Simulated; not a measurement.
# Ag2Bi2, a composed functional: a self-consistent calculation at fixed positions

Program: an electronic-structure code (development build), plane waves with its own PAW datasets. The cell is a known structure type with other elements put in, then strained and with its atoms displaced. It was generated, and needn't be a real material.

## Input

Lengths are in Å, energies in eV and positions fractional. Keys for the starting density, mixing and convergence are left out.

```yaml
crystal:
  lattice:
    - [4.655663, 0.07351, 0.019759]
    - [-2.26417, 3.977304, 0.047675]
    - [0.028123, 0.094587, 6.258533]
  atoms:
    - { symbol: Ag, position: [0.038362, 0.987786, 0.956816] }
    - { symbol: Ag, position: [0.007702, 0.980036, 0.51891] }
    - { symbol: Bi, position: [0.290833, 0.643512, 0.256662] }
    - { symbol: Bi, position: [0.650318, 0.355667, 0.746053] }
kpoints:
  mp_grid: { grid: [5, 5, 3], shift: [0.5, 0.0, 0.0] }
magnetization:
  spin_polarized: false
scf:
  occupations: { method: fermi_dirac, width: 0.119 }
  lower_state_search: "off"
hamiltonian:
  pseudopotentials: { kind: paw }
  xc: { exchange: { rpbe: 0.37, pbe: 0.63 }, correlation: pbesol }
basis:
  ecutwfc: 420
```

## Result

- Free energy: -40041.9674 eV per cell, -10010.4919 eV per atom (its zero depends on the PAW datasets)
- Energy extrapolated to zero smearing: -40041.9011 eV per cell
- Valence electrons: 68
- k-points at the start of the run: 38
- Spin: not polarised

Electrons near each atom are the smooth valence density's integral over a sphere (radii in Å: Ag 1.40, Bi 1.40). The spheres may overlap, only waves up to 11 Å⁻¹ are summed, and the values aren't ionic charges.

| Atom | Electrons |
|---|---|
| Ag 1 | 18.02 |
| Ag 2 | 18.03 |
| Bi 3 | 12.70 |
| Bi 4 | 12.78 |

Long-wave Fourier components of the smooth valence density, as its integral over the cell times exp(-iG·r), in electrons:

| h k l | d, Å | Re | Im |
|---|---|---|---|
| 0 0 1 | 6.256 | -1.35 | 6.63 |
| 1 0 0 | 4.082 | 21.0 | -5.93 |
| 0 1 0 | 4.011 | 17.1 | 2.98 |
| 1 -1 0 | 3.972 | 19.9 | -8.86 |
| 1 0 1 | 3.453 | -15.6 | -0.08 |
| 0 1 1 | 3.423 | 13.6 | 4.53 |
| 1 0 -1 | 3.385 | 14.2 | -4.57 |
| 1 -1 -1 | 3.365 | -17.5 | -9.75 |
| 1 -1 1 | 3.342 | 16.2 | 6.02 |
| 0 1 -1 | 3.333 | -13.2 | -6.06 |
| 0 0 2 | 3.128 | 7.35 | 3.94 |
| 1 0 2 | 2.510 | 26.8 | 1.15 |
| 0 1 2 | 2.502 | 26.6 | 5.00 |
| 1 -1 -2 | 2.467 | 23.7 | -6.22 |

This state isn't known to be the ground state.
